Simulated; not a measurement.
# Ge3Pd3Mn3, BLYP: a self-consistent calculation at fixed positions

Program: an electronic-structure code (development build), plane waves with its own PAW datasets. The cell is strained, with displaced atoms. It was generated, and needn't be a real material.

## Input

Lengths are in Å, energies in eV and positions fractional. Keys for the starting density, mixing and convergence are left out.

```yaml
crystal:
  lattice:
    - [3.616957, 5.715755, 0.085605]
    - [-3.266241, 5.513269, 0.009172]
    - [0.041181, 0.029482, 3.644093]
  atoms:
    - { symbol: Ge, position: [0.332564, 0.34613, 0.010351], spin: 0.0 }
    - { symbol: Ge, position: [0.670126, 0.664484, 0.9907], spin: 0.0 }
    - { symbol: Ge, position: [0.011749, 0.988539, 0.476623], spin: 0.0 }
    - { symbol: Pd, position: [0.263498, 0.74883, 0.003604], spin: 1.0 }
    - { symbol: Pd, position: [0.730957, 0.012938, 0.010717], spin: -1.0 }
    - { symbol: Pd, position: [0.998184, 0.266581, 0.009978], spin: 1.0 }
    - { symbol: Mn, position: [0.601673, 0.417314, 0.49834], spin: -4.5 }
    - { symbol: Mn, position: [0.417731, 0.008275, 0.512869], spin: 4.5 }
    - { symbol: Mn, position: [0.987492, 0.595984, 0.501822], spin: -4.5 }
kpoints:
  mp_grid: { grid: [3, 3, 5], shift: [0.0, 0.5, 0.5] }
magnetization:
  spin_polarized: true
scf:
  occupations: { method: fermi_dirac }
hamiltonian:
  pseudopotentials: { kind: paw }
  xc: blyp
basis:
  ecutwfc: 420
```

## Result

- Free energy: -45597.8803 eV per cell, -5066.4311 eV per atom (its zero depends on the PAW datasets)
- Energy extrapolated to zero smearing: -45597.8093 eV per cell
- Valence electrons: 141
- k-points at the start of the run: 23
- Spin: collinear
- Total spin moment of the cell: about -9.9 μB

Electrons near each atom are the smooth valence density's integral over a sphere (radii in Å: Ge 1.40, Pd 1.40, Mn 1.40). The spheres may overlap, only waves up to 11 Å⁻¹ are summed, and the values aren't ionic charges. The spin moments are the program's own, from other spheres that don't overlap.

| Atom | Electrons | Spin moment, μB |
|---|---|---|
| Ge 1 | 13.22 | 0.11 |
| Ge 2 | 13.32 | 0.12 |
| Ge 3 | 13.36 | 0.07 |
| Pd 4 | 17.56 | 0.03 |
| Pd 5 | 17.51 | 0.00 |
| Pd 6 | 17.53 | -0.02 |
| Mn 7 | 14.19 | -3.33 |
| Mn 8 | 14.15 | -3.47 |
| Mn 9 | 14.18 | -3.38 |

Long-wave Fourier components of the smooth valence density, as its integral over the cell times exp(-iG·r), in electrons:

| h k l | d, Å | Re | Im |
|---|---|---|---|
| 1 0 0 | 6.024 | 3.88 | 1.76 |
| 0 1 0 | 5.708 | 3.71 | 0.39 |
| 1 1 0 | 5.606 | 4.17 | -1.58 |
| 0 0 1 | 3.643 | 16.1 | -2.74 |
| 1 -1 0 | 3.436 | 0.59 | 2.19 |
| 2 1 0 | 3.370 | 3.36 | -7.38 |
| 1 2 0 | 3.203 | 4.10 | 7.88 |
| 1 0 1 | 3.156 | -2.90 | -3.68 |
| 0 1 -1 | 3.085 | -0.89 | -0.19 |
| 1 0 -1 | 3.080 | -2.59 | 1.51 |
| 1 1 1 | 3.077 | 0.82 | -2.41 |
| 0 1 1 | 3.057 | -3.97 | -2.65 |
| 1 1 -1 | 3.033 | -2.04 | 2.79 |
| 2 0 0 | 3.012 | 6.84 | -1.19 |

This state isn't known to be the ground state.
